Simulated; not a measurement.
# Li2PbSiS4, PBE: a self-consistent calculation at fixed positions

Program: an electronic-structure code (development build), plane waves with its own PAW datasets. The cell is strained, with displaced atoms. It was generated, and needn't be a real material.

## Input

Lengths are in Å, energies in eV and positions fractional. Keys for the starting density, mixing and convergence are left out.

```yaml
crystal:
  lattice:
    - [-3.182287, 3.216034, 3.818523]
    - [3.189018, -3.252752, 3.854829]
    - [3.191346, 3.261811, -3.849204]
  atoms:
    - { symbol: Li, position: [0.745514, 0.278581, 0.504003] }
    - { symbol: Li, position: [0.246539, 0.754069, 0.506726] }
    - { symbol: Pb, position: [0.490391, 0.461021, 0.972939] }
    - { symbol: Si, position: [0.006705, 0.984576, 0.983917] }
    - { symbol: S, position: [0.328491, 0.338318, 0.334029] }
    - { symbol: S, position: [0.619703, 0.023801, 0.952432] }
    - { symbol: S, position: [0.967067, 0.944209, 0.605053] }
    - { symbol: S, position: [0.983763, 0.645274, 0.998132] }
kpoints:
  mp_grid: { grid: [4, 4, 4], shift: [0.5, 0.0, 0.5] }
magnetization:
  spin_polarized: false
scf:
  occupations: { method: fermi_dirac }
  lower_state_search: "off"
hamiltonian:
  pseudopotentials: { kind: paw }
  xc: pbe
basis:
  ecutwfc: 420
```

## Result

- Free energy: -16566.7997 eV per cell, -2070.8500 eV per atom (its zero depends on the PAW datasets)
- Energy extrapolated to zero smearing: -16566.7997 eV per cell
- Valence electrons: 48
- k-points at the start of the run: 32
- Spin: not polarised

Electrons near each atom are the smooth valence density's integral over a sphere (radii in Å: Li 1.40, Pb 1.40, Si 1.40, S 1.32). The spheres may overlap, only waves up to 11 Å⁻¹ are summed, and the values aren't ionic charges.

| Atom | Electrons |
|---|---|
| Li 1 | 2.74 |
| Li 2 | 3.11 |
| Pb 3 | 11.83 |
| Si 4 | 4.29 |
| S 5 | 5.54 |
| S 6 | 5.39 |
| S 7 | 5.49 |
| S 8 | 5.53 |

Long-wave Fourier components of the smooth valence density, as its integral over the cell times exp(-iG·r), in electrons:

| h k l | d, Å | Re | Im |
|---|---|---|---|
| 0 1 -1 | 4.973 | -4.36 | -3.18 |
| 1 0 0 | 4.927 | -4.82 | -0.28 |
| 0 1 0 | 4.910 | -4.71 | -1.66 |
| 1 0 -1 | 4.902 | -4.42 | 1.88 |
| 0 0 1 | 4.552 | 10.6 | 2.37 |
| 1 -1 0 | 4.539 | 10.4 | -4.28 |
| 1 1 -1 | 3.837 | -0.43 | 0.81 |
| 1 -1 1 | 3.239 | 5.14 | -1.96 |
| 1 -1 -1 | 3.190 | 4.68 | -1.53 |
| 0 2 -1 | 2.942 | 11.0 | -7.01 |
| 1 1 -2 | 2.942 | 11.8 | 6.62 |
| 1 1 0 | 2.926 | 9.02 | 9.42 |
| 2 0 -1 | 2.919 | 11.4 | -6.76 |
| 0 1 -2 | 2.712 | -7.28 | 5.15 |

This state isn't known to be the ground state.
